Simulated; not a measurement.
# CoSc3C4, PBE: a self-consistent calculation at fixed positions

Program: an electronic-structure code (development build), plane waves with its own PAW datasets. The cell is strained, with displaced atoms. It was generated, and needn't be a real material.

## Input

Lengths are in Å, energies in eV and positions fractional. Keys for the starting density, mixing and convergence are left out.

```yaml
crystal:
  lattice:
    - [0.102345, 4.427474, 0.143799]
    - [3.1965, 0.079454, -0.054993]
    - [1.74655, 2.056294, -6.17599]
  atoms:
    - { symbol: Co, position: [0.997762, 0.51293, 0.998459] }
    - { symbol: Sc, position: [0.501244, 0.001112, 0.987809] }
    - { symbol: Sc, position: [0.792487, 0.785941, 0.387501] }
    - { symbol: Sc, position: [0.164516, 0.200077, 0.622143] }
    - { symbol: C, position: [0.454541, 0.634964, 0.743567] }
    - { symbol: C, position: [0.800849, 0.616177, 0.746619] }
    - { symbol: C, position: [0.536713, 0.386292, 0.252718] }
    - { symbol: C, position: [0.209856, 0.36833, 0.258438] }
kpoints:
  mp_grid: { grid: [4, 6, 3], shift: [0.0, 0.0, 0.5] }
magnetization:
  spin_polarized: false
scf:
  occupations: { method: fermi_dirac }
  lower_state_search: "off"
hamiltonian:
  pseudopotentials: { kind: paw }
  xc: pbe
basis:
  ecutwfc: 420
```

## Result

- Free energy: -12540.1278 eV per cell, -1567.5160 eV per atom (its zero depends on the PAW datasets)
- Energy extrapolated to zero smearing: -12540.0709 eV per cell
- Valence electrons: 66
- k-points at the start of the run: 38
- Spin: not polarised

Electrons near each atom are the smooth valence density's integral over a sphere (radii in Å: Co 1.39, Sc 1.40, C 1.06). The spheres may overlap, only waves up to 11 Å⁻¹ are summed, and the values aren't ionic charges.

| Atom | Electrons |
|---|---|
| Co 1 | 17.03 |
| Sc 2 | 10.06 |
| Sc 3 | 9.92 |
| Sc 4 | 10.02 |
| C 5 | 4.01 |
| C 6 | 4.06 |
| C 7 | 4.13 |
| C 8 | 4.09 |

Long-wave Fourier components of the smooth valence density, as its integral over the cell times exp(-iG·r), in electrons:

| h k l | d, Å | Re | Im |
|---|---|---|---|
| 0 0 1 | 6.208 | 10.7 | 1.34 |
| 1 0 0 | 4.250 | 8.52 | 0.90 |
| 1 0 1 | 4.078 | 7.56 | 0.71 |
| 1 0 -1 | 3.123 | -2.01 | -1.45 |
| 0 1 1 | 3.118 | -6.93 | 1.57 |
| 0 0 2 | 3.104 | 10.8 | 1.20 |
| 0 1 0 | 3.066 | -9.58 | 1.20 |
| 1 0 2 | 2.926 | -1.28 | -1.04 |
| 1 1 1 | 2.650 | -2.11 | 1.93 |
| 0 1 2 | 2.572 | -10.2 | 1.62 |
| 1 -1 0 | 2.529 | -2.35 | -0.09 |
| 0 1 -1 | 2.486 | -9.40 | -0.14 |
| 1 1 0 | 2.446 | -24.5 | -0.82 |
| 1 1 2 | 2.429 | -23.7 | -1.01 |

This state isn't known to be the ground state.
